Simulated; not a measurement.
# Pt3Ga, revPBE: a self-consistent calculation at fixed positions

Program: an electronic-structure code (development build), plane waves with its own PAW datasets. The cell is a known structure type with other elements put in, at an estimated volume. It was generated, and needn't be a real material.

## Input

Lengths are in Å, energies in eV and positions fractional. Keys for the starting density, mixing and convergence are left out.

```yaml
crystal:
  lattice:
    - [4.014989, 0.0, 0.0]
    - [0.0, 4.014989, 0.0]
    - [0.0, 0.0, 4.014989]
  atoms:
    - { symbol: Pt, position: [0.0, 0.5, 0.5] }
    - { symbol: Pt, position: [0.5, 0.0, 0.5] }
    - { symbol: Pt, position: [0.5, 0.5, 0.0] }
    - { symbol: Ga, position: [0.0, 0.0, 0.0] }
kpoints:
  mp_grid: { grid: [5, 5, 5], shift: [0.0, 0.0, 0.0] }
magnetization:
  spin_polarized: false
scf:
  occupations: { method: fermi_dirac }
  lower_state_search: "off"
hamiltonian:
  pseudopotentials: { kind: paw }
  xc: revpbe
basis:
  ecutwfc: 420
```

## Result

- Free energy: -41387.1343 eV per cell, -10346.7836 eV per atom (its zero depends on the PAW datasets)
- Energy extrapolated to zero smearing: -41387.0860 eV per cell
- Valence electrons: 67
- k-points at the start of the run: 10
- Spin: not polarised

Electrons near each atom are the smooth valence density's integral over a sphere (radii in Å: Pt 1.40, Ga 1.40). The spheres may overlap, only waves up to 11 Å⁻¹ are summed, and the values aren't ionic charges.

| Atom | Electrons |
|---|---|
| Pt 1 | 16.91 |
| Pt 2 | 16.91 |
| Pt 3 | 16.91 |
| Ga 4 | 11.91 |

Long-wave Fourier components of the smooth valence density, as its integral over the cell times exp(-iG·r), in electrons:

| h k l | d, Å | Re | Im |
|---|---|---|---|
| 0 0 1 | 4.015 | -3.08 | 0.00 |
| 0 1 0 | 4.015 | -3.08 | 0.00 |
| 1 0 0 | 4.015 | -3.08 | 0.00 |
| 0 1 1 | 2.839 | -1.53 | 0.00 |
| 0 1 -1 | 2.839 | -1.53 | 0.00 |
| 1 0 1 | 2.839 | -1.53 | 0.00 |
| 1 0 -1 | 2.839 | -1.53 | 0.00 |
| 1 1 0 | 2.839 | -1.53 | 0.00 |
| 1 -1 0 | 2.839 | -1.53 | 0.00 |
| 1 1 1 | 2.318 | 31.7 | 0.00 |
| 1 1 -1 | 2.318 | 31.7 | 0.00 |
| 1 -1 1 | 2.318 | 31.7 | 0.00 |
| 1 -1 -1 | 2.318 | 31.7 | 0.00 |
| 0 0 2 | 2.007 | 26.2 | 0.00 |

This state isn't known to be the ground state.
